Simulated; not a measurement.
# NbF6Li2, PBE: a self-consistent calculation at fixed positions

Program: an electronic-structure code (development build), plane waves with its own PAW datasets. The cell is strained, with displaced atoms. It was generated, and needn't be a real material.

## Input

Lengths are in Å, energies in eV and positions fractional. Keys for the starting density, mixing and convergence are left out.

```yaml
crystal:
  lattice:
    - [2.493351, 4.354997, -0.038624]
    - [-2.509391, 4.364258, 0.006837]
    - [-0.04229, -0.017072, 4.715178]
  atoms:
    - { symbol: Nb, position: [0.048771, 0.975461, 0.987661] }
    - { symbol: F, position: [0.326567, 0.695375, 0.25001] }
    - { symbol: F, position: [0.976571, 0.32421, 0.252268] }
    - { symbol: F, position: [0.730108, 0.962439, 0.265998] }
    - { symbol: F, position: [0.998362, 0.663642, 0.766619] }
    - { symbol: F, position: [0.684247, 0.322704, 0.712406] }
    - { symbol: F, position: [0.34193, 0.930736, 0.742248] }
    - { symbol: Li, position: [0.296717, 0.287738, 0.476718] }
    - { symbol: Li, position: [0.686028, 0.675598, 0.519208] }
kpoints:
  mp_grid: { grid: [4, 4, 4], shift: [0.0, 0.5, 0.0] }
magnetization:
  spin_polarized: false
scf:
  occupations: { method: fermi_dirac }
  lower_state_search: "off"
hamiltonian:
  pseudopotentials: { kind: paw }
  xc: pbe
basis:
  ecutwfc: 420
```

## Result

- Free energy: -9820.7771 eV per cell, -1091.1975 eV per atom (its zero depends on the PAW datasets)
- Energy extrapolated to zero smearing: -9820.6574 eV per cell
- Valence electrons: 61
- k-points at the start of the run: 32
- Spin: not polarised

Electrons near each atom are the smooth valence density's integral over a sphere (radii in Å: Nb 1.40, F 0.96, Li 1.40). The spheres may overlap, only waves up to 11 Å⁻¹ are summed, and the values aren't ionic charges.

| Atom | Electrons |
|---|---|
| Nb 1 | 12.04 |
| F 2 | 6.78 |
| F 3 | 6.75 |
| F 4 | 6.72 |
| F 5 | 6.74 |
| F 6 | 6.70 |
| F 7 | 6.83 |
| Li 8 | 3.10 |
| Li 9 | 3.71 |

Long-wave Fourier components of the smooth valence density, as its integral over the cell times exp(-iG·r), in electrons:

| h k l | d, Å | Re | Im |
|---|---|---|---|
| 0 0 1 | 4.715 | 3.00 | 0.45 |
| 1 1 0 | 4.359 | 9.70 | -3.95 |
| 0 1 0 | 4.346 | 8.11 | 5.33 |
| 1 0 0 | 4.332 | 9.91 | -0.40 |
| 1 0 -1 | 3.221 | 8.60 | -2.24 |
| 0 1 1 | 3.215 | 6.56 | 1.95 |
| 1 1 -1 | 3.212 | 7.89 | -0.83 |
| 1 1 1 | 3.189 | 8.89 | 0.41 |
| 0 1 -1 | 3.176 | 8.89 | 3.58 |
| 1 0 1 | 3.159 | 9.83 | -5.08 |
| 1 2 0 | 2.517 | -2.21 | -0.21 |
| 2 1 0 | 2.509 | -8.44 | -0.96 |
| 1 -1 0 | 2.501 | -7.18 | -0.74 |
| 0 0 2 | 2.357 | -19.2 | 0.31 |

This state isn't known to be the ground state.
